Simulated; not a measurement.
# Se8Al4Li4, r2SCAN: a self-consistent calculation at fixed positions

Program: an electronic-structure code (development build), plane waves with its own PAW datasets. The cell is strained, with displaced atoms. It was generated, and needn't be a real material.

## Input

Lengths are in Å, energies in eV and positions fractional. Keys for the starting density, mixing and convergence are left out.

```yaml
crystal:
  lattice:
    - [6.974421, -0.036485, 0.078649]
    - [-0.044201, 8.46165, -0.004285]
    - [0.0752, -0.003382, 6.772016]
  atoms:
    - { symbol: Se, position: [0.062142, 0.12448, 0.638035] }
    - { symbol: Se, position: [0.934376, 0.87574, 0.137079] }
    - { symbol: Se, position: [0.439427, 0.616331, 0.136908] }
    - { symbol: Se, position: [0.558473, 0.3861, 0.63675] }
    - { symbol: Se, position: [0.398917, 0.125229, 0.109602] }
    - { symbol: Se, position: [0.597274, 0.870787, 0.616657] }
    - { symbol: Se, position: [0.098649, 0.634171, 0.604613] }
    - { symbol: Se, position: [0.906578, 0.366867, 0.105895] }
    - { symbol: Al, position: [0.07665, 0.123276, 0.999529] }
    - { symbol: Al, position: [0.927096, 0.887341, 0.493808] }
    - { symbol: Al, position: [0.434915, 0.623661, 0.495751] }
    - { symbol: Al, position: [0.571062, 0.376546, 0.995221] }
    - { symbol: Li, position: [0.078743, 0.621056, 0.005942] }
    - { symbol: Li, position: [0.906748, 0.381342, 0.497015] }
    - { symbol: Li, position: [0.4122, 0.114681, 0.505136] }
    - { symbol: Li, position: [0.586923, 0.873219, 0.999593] }
kpoints:
  mp_grid: { grid: [3, 2, 3], shift: [0.5, 0.0, 0.5] }
magnetization:
  spin_polarized: false
scf:
  occupations: { method: fermi_dirac, width: 0.0365 }
  lower_state_search: "off"
hamiltonian:
  pseudopotentials: { kind: paw }
  xc: r2scan
basis:
  ecutwfc: 500
```

## Result

- Free energy: -46826.8859 eV per cell, -2926.6804 eV per atom (its zero depends on the PAW datasets)
- Energy extrapolated to zero smearing: -46826.8859 eV per cell
- Valence electrons: 152
- k-points at the start of the run: 10
- Spin: not polarised

Electrons near each atom are the smooth valence density's integral over a sphere (radii in Å: Se 1.40, Al 1.40, Li 1.40). The spheres may overlap, only waves up to 11 Å⁻¹ are summed, and the values aren't ionic charges.

| Atom | Electrons |
|---|---|
| Se 1 | 15.17 |
| Se 2 | 15.17 |
| Se 3 | 15.16 |
| Se 4 | 15.17 |
| Se 5 | 15.15 |
| Se 6 | 15.14 |
| Se 7 | 15.10 |
| Se 8 | 15.14 |
| Al 9 | 2.08 |
| Al 10 | 2.06 |
| Al 11 | 2.09 |
| Al 12 | 2.04 |
| Li 13 | 2.65 |
| Li 14 | 2.65 |
| Li 15 | 2.64 |
| Li 16 | 2.69 |

Long-wave Fourier components of the smooth valence density, as the integral over the cell of the density times exp(-iG·r), in electrons:

| h k l | d, Å | Re | Im |
|---|---|---|---|
| 0 1 0 | 8.461 | -0.24 | 0.58 |
| 1 0 0 | 6.973 | 0.00 | -0.38 |
| 0 0 1 | 6.771 | 0.39 | 0.35 |
| 1 -1 0 | 5.409 | 5.87 | 0.71 |
| 1 1 0 | 5.354 | 4.02 | -0.86 |
| 0 1 -1 | 5.289 | -2.84 | -4.98 |
| 0 1 1 | 5.284 | 3.78 | -4.37 |
| 1 0 1 | 4.913 | -0.21 | -0.34 |
| 1 0 -1 | 4.804 | 0.40 | 1.37 |
| 1 -1 1 | 4.263 | -2.57 | -3.93 |
| 1 1 1 | 4.234 | -2.37 | -5.13 |
| 0 2 0 | 4.231 | 0.65 | -0.04 |
| 1 -1 -1 | 4.190 | 2.80 | -4.31 |
| 1 1 -1 | 4.166 | -0.04 | -5.31 |

This state isn't known to be the ground state.
